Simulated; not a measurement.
# Zn6Nd2Ge3, a composed functional: a self-consistent calculation at fixed positions

Program: an electronic-structure code (development build), plane waves with its own PAW datasets. The cell is strained, with displaced atoms. It was generated, and needn't be a real material.

## Input

Lengths are in Å, energies in eV and positions fractional. Keys for the starting density, mixing and convergence are left out.

```yaml
crystal:
  lattice:
    - [7.742105, 0.089817, 0.133166]
    - [-3.793269, 6.535786, -0.116171]
    - [0.071165, -0.0306, 4.02065]
  atoms:
    - { symbol: Zn, position: [0.218734, 0.041205, 0.045996] }
    - { symbol: Zn, position: [0.793887, 0.813557, 0.046242] }
    - { symbol: Zn, position: [0.977414, 0.20254, 0.990295] }
    - { symbol: Nd, position: [0.357505, 0.701176, 0.033658] }
    - { symbol: Nd, position: [0.643391, 0.358489, 0.99952] }
    - { symbol: Ge, position: [0.404835, 0.040383, 0.495882] }
    - { symbol: Ge, position: [0.586984, 0.600149, 0.563239] }
    - { symbol: Ge, position: [0.963608, 0.356113, 0.554302] }
    - { symbol: Zn, position: [0.726735, 0.987091, 0.476431] }
    - { symbol: Zn, position: [0.294523, 0.316466, 0.506752] }
    - { symbol: Zn, position: [0.958929, 0.70121, 0.5531] }
kpoints:
  mp_grid: { grid: [3, 3, 5], shift: [0.5, 0.0, 0.0] }
magnetization:
  spin_polarized: false
scf:
  occupations: { method: fermi_dirac }
  lower_state_search: "off"
hamiltonian:
  pseudopotentials: { kind: paw }
  xc: { exchange: slater, correlation: lyp }
basis:
  ecutwfc: 420
```

## Result

- Free energy: -45958.0336 eV per cell, -4178.0031 eV per atom (its zero depends on the PAW datasets)
- Energy extrapolated to zero smearing: -45957.4213 eV per cell
- Valence electrons: 142
- k-points at the start of the run: 23
- Spin: not polarised

Electrons near each atom are the smooth valence density's integral over a sphere (radii in Å: Zn 1.40, Nd 1.40, Ge 1.40). The spheres may overlap, only waves up to 11 Å⁻¹ are summed, and the values aren't ionic charges.

| Atom | Electrons |
|---|---|
| Zn 1 | 11.42 |
| Zn 2 | 11.56 |
| Zn 3 | 11.58 |
| Nd 4 | 11.53 |
| Nd 5 | 11.66 |
| Ge 6 | 13.14 |
| Ge 7 | 13.40 |
| Ge 8 | 13.24 |
| Zn 9 | 11.44 |
| Zn 10 | 11.48 |
| Zn 11 | 11.20 |

Long-wave Fourier components of the smooth valence density, as its integral over the cell times exp(-iG·r), in electrons:

| h k l | d, Å | Re | Im |
|---|---|---|---|
| 1 0 0 | 6.740 | -1.65 | 6.90 |
| 1 -1 0 | 6.601 | 12.5 | 1.55 |
| 0 1 0 | 6.579 | 4.58 | -5.56 |
| 0 0 1 | 4.019 | -14.7 | 3.17 |
| 2 -1 0 | 3.868 | -16.9 | 16.0 |
| 1 1 0 | 3.855 | -12.8 | -15.8 |
| 1 -2 0 | 3.777 | -8.96 | -12.1 |
| 1 -1 1 | 3.492 | 5.48 | -0.73 |
| 1 0 1 | 3.486 | 2.84 | 1.08 |
| 0 1 -1 | 3.454 | 6.71 | 13.4 |
| 1 0 -1 | 3.418 | 9.92 | -5.83 |
| 0 1 1 | 3.405 | 10.2 | -8.57 |
| 1 -1 -1 | 3.376 | 4.81 | 1.18 |
| 2 0 0 | 3.370 | -1.09 | 15.4 |

This state isn't known to be the ground state.
